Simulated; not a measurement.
# Cs2BeI5V2, a composed functional: a self-consistent calculation at fixed positions

Program: an electronic-structure code (development build), plane waves with its own PAW datasets. The cell is a crystal's, with a point defect. It was generated, and needn't be a real material.

## Input

Lengths are in Å, energies in eV and positions fractional. Keys for the starting density, mixing and convergence are left out.

```yaml
crystal:
  lattice:
    - [3.752111, 6.712315, -0.04488]
    - [-3.80481, 6.742741, -0.011946]
    - [-0.027461, -0.027357, 6.544458]
  atoms:
    - { symbol: Cs, position: [0.319488, 0.311878, 0.238731] }
    - { symbol: Cs, position: [0.681919, 0.645796, 0.762019] }
    - { symbol: Be, position: [0.197471, 0.644969, 0.740271] }
    - { symbol: I, position: [0.345126, 0.825737, 0.240576] }
    - { symbol: I, position: [0.181244, 0.171117, 0.762001] }
    - { symbol: I, position: [0.843257, 0.355977, 0.273311] }
    - { symbol: I, position: [0.661494, 0.189629, 0.715541] }
    - { symbol: I, position: [0.82039, 0.831593, 0.249576] }
    - { symbol: V, position: [0.992558, 0.01825, 0.020886] }
    - { symbol: V, position: [0.000591, 0.017771, 0.507528] }
kpoints:
  mp_grid: { grid: [3, 3, 3], shift: [0.5, 0.5, 0.0] }
magnetization:
  spin_polarized: false
scf:
  occupations: { method: fermi_dirac }
  lower_state_search: "off"
hamiltonian:
  pseudopotentials: { kind: paw }
  xc: { exchange: { pbe: 0.5, rpw86: 0.5 }, correlation: lyp }
total_charge: 1
basis:
  ecutwfc: 420
```

## Result

- Free energy: -55014.6715 eV per cell, -5501.4672 eV per atom (its zero depends on the PAW datasets)
- Energy extrapolated to zero smearing: -55014.4133 eV per cell
- Valence electrons: 130
- k-points at the start of the run: 14
- Spin: not polarised

Electrons near each atom are the smooth valence density's integral over a sphere (radii in Å: Cs 1.40, Be 1.31, I 1.40, V 1.40). The spheres may overlap, only waves up to 11 Å⁻¹ are summed, and the values aren't ionic charges.

| Atom | Electrons |
|---|---|
| Cs 1 | 6.67 |
| Cs 2 | 6.66 |
| Be 3 | 1.15 |
| I 4 | 15.13 |
| I 5 | 15.13 |
| I 6 | 15.16 |
| I 7 | 15.13 |
| I 8 | 15.10 |
| V 9 | 11.81 |
| V 10 | 11.89 |

Long-wave Fourier components of the smooth valence density, as its integral over the cell times exp(-iG·r), in electrons:

| h k l | d, Å | Re | Im |
|---|---|---|---|
| 1 1 0 | 6.727 | 19.2 | -17.1 |
| 0 1 0 | 6.611 | 33.1 | -14.9 |
| 1 0 0 | 6.566 | 22.6 | 11.9 |
| 0 0 1 | 6.544 | -2.53 | -14.8 |
| 1 1 -1 | 4.711 | 2.19 | 0.59 |
| 1 1 1 | 4.671 | -8.46 | -3.75 |
| 1 0 -1 | 4.662 | -4.32 | 2.31 |
| 0 1 1 | 4.659 | 27.3 | 7.92 |
| 0 1 -1 | 4.643 | -26.1 | -0.01 |
| 1 0 1 | 4.609 | 4.30 | -12.2 |
| 1 2 0 | 3.870 | 14.9 | 0.24 |
| 2 1 0 | 3.843 | -7.67 | -1.06 |
| 1 -1 0 | 3.778 | 14.9 | 0.01 |
| 2 2 0 | 3.364 | -9.92 | -8.46 |

This state isn't known to be the ground state.
